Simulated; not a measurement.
# CsFOH, PBE0: a self-consistent calculation at fixed positions

Program: an electronic-structure code (development build), plane waves with its own PAW datasets. The system is an isolated atom, molecule or cluster in a periodic box.

## Input

Lengths are in Å, energies in eV and positions fractional. Keys for the starting density, mixing and convergence are left out.

```yaml
crystal:
  lattice:
    - [12.676429, 0.0, 0.0]
    - [0.0, 12.676429, 0.0]
    - [0.0, 0.0, 12.676429]
  atoms:
    - { symbol: Cs, position: [0.5, 0.5, 0.5] }
    - { symbol: F, position: [0.679780083, 0.5, 0.62471893] }
    - { symbol: O, position: [0.305988755, 0.5, 0.634591522] }
    - { symbol: H, position: [0.318983399, 0.5, 0.71006604] }
kpoints:
  mp_grid: { grid: [1, 1, 1], shift: [0, 0, 0] }
magnetization:
  spin_polarized: false
scf:
  occupations: { method: fermi_dirac, width: 0.0285 }
hamiltonian:
  pseudopotentials: { kind: paw }
  xc: pbe0
total_charge: -1
basis:
  ecutwfc: 420
```

## Result

- Free energy: -7068.0685 eV per cell, -1767.0171 eV per atom (its zero depends on the PAW datasets)
- Valence electrons: 24
- k-points at the start of the run: 1
- Spin: not polarised

Electrons near each atom are the smooth valence density's integral over a sphere (radii in Å: Cs 1.40, F 0.96, O 0.95, H 0.66). The spheres may overlap, only waves up to 11 Å⁻¹ are summed, and the values aren't ionic charges.

| Atom | Electrons |
|---|---|
| Cs 1 | 6.68 |
| F 2 | 6.66 |
| O 3 | 5.74 |
| H 4 | 1.07 |

Long-wave Fourier components of the smooth valence density, as its integral over the cell times exp(-iG·r), in electrons:

| h k l | d, Å | Re | Im |
|---|---|---|---|
| 0 0 1 | 12.676 | -18.0 | 11.3 |
| 0 1 0 | 12.676 | -23.1 | 0.00 |
| 1 0 0 | 12.676 | -13.8 | -0.19 |
| 0 1 1 | 8.964 | 17.4 | -11.0 |
| 0 1 -1 | 8.964 | 17.4 | 11.0 |
| 1 0 1 | 8.964 | 11.8 | -4.71 |
| 1 0 -1 | 8.964 | 10.7 | 3.75 |
| 1 1 0 | 8.964 | 13.2 | 0.13 |
| 1 -1 0 | 8.964 | 13.2 | 0.13 |
| 1 1 1 | 7.319 | -11.3 | 4.63 |
| 1 1 -1 | 7.319 | -10.3 | -3.62 |
| 1 -1 1 | 7.319 | -11.3 | 4.63 |
| 1 -1 -1 | 7.319 | -10.3 | -3.62 |
| 0 0 2 | 6.338 | 5.23 | -13.8 |

This state isn't known to be the ground state.
